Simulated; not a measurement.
# Hg2I, a composed functional: a self-consistent calculation at fixed positions

Program: an electronic-structure code (development build), plane waves with its own PAW datasets. The cell is a crystal's, with a point defect. It was generated, and needn't be a real material.

## Input

Lengths are in Å, energies in eV and positions fractional. Keys for the starting density, mixing and convergence are left out.

```yaml
crystal:
  lattice:
    - [-0.052206, 5.102973, -0.086126]
    - [4.702045, -0.052206, -0.099012]
    - [2.442675, 2.627814, -5.91244]
  atoms:
    - { symbol: Hg, position: [0.097302, 0.113716, 0.767651] }
    - { symbol: Hg, position: [0.909302, 0.909905, 0.219957] }
    - { symbol: I, position: [0.668004, 0.654217, 0.719425] }
kpoints:
  mp_grid: { grid: [4, 4, 3], shift: [0.5, 0.5, 0.5] }
magnetization:
  spin_polarized: false
scf:
  occupations: { method: fermi_dirac }
  lower_state_search: "off"
hamiltonian:
  pseudopotentials: { kind: paw }
  xc: { exchange: { rpw86: 0.15, pbe: 0.85 }, correlation: vwn5 }
basis:
  ecutwfc: 420
```

## Result

- Free energy: -35425.0592 eV per cell, -11808.3531 eV per atom (its zero depends on the PAW datasets)
- Energy extrapolated to zero smearing: -35425.0225 eV per cell
- Valence electrons: 57
- k-points at the start of the run: 24
- Spin: not polarised

Electrons near each atom are the smooth valence density's integral over a sphere (radii in Å: Hg 1.40, I 1.40). The spheres may overlap, only waves up to 11 Å⁻¹ are summed, and the values aren't ionic charges.

| Atom | Electrons |
|---|---|
| Hg 1 | 18.51 |
| Hg 2 | 18.55 |
| I 3 | 15.06 |

Long-wave Fourier components of the smooth valence density, as its integral over the cell times exp(-iG·r), in electrons:

| h k l | d, Å | Re | Im |
|---|---|---|---|
| 0 0 1 | 5.814 | 2.43 | 14.6 |
| 1 0 1 | 4.732 | 11.7 | -8.38 |
| 1 0 0 | 4.611 | 20.2 | 11.0 |
| 0 1 1 | 4.421 | 13.4 | -10.1 |
| 0 1 0 | 4.294 | 17.7 | 8.76 |
| 1 -1 0 | 3.495 | 39.3 | 0.50 |
| 1 1 1 | 3.417 | 37.9 | -4.43 |
| 1 0 2 | 3.139 | -8.01 | -7.48 |
| 0 1 2 | 3.053 | -6.37 | -5.73 |
| 1 0 -1 | 3.035 | -1.04 | 3.88 |
| 1 1 2 | 3.018 | -0.25 | 10.1 |
| 1 -1 -1 | 3.004 | 2.23 | -9.63 |
| 1 -1 1 | 2.986 | 1.48 | 10.2 |
| 0 1 -1 | 2.930 | -2.37 | 5.24 |

This state isn't known to be the ground state.
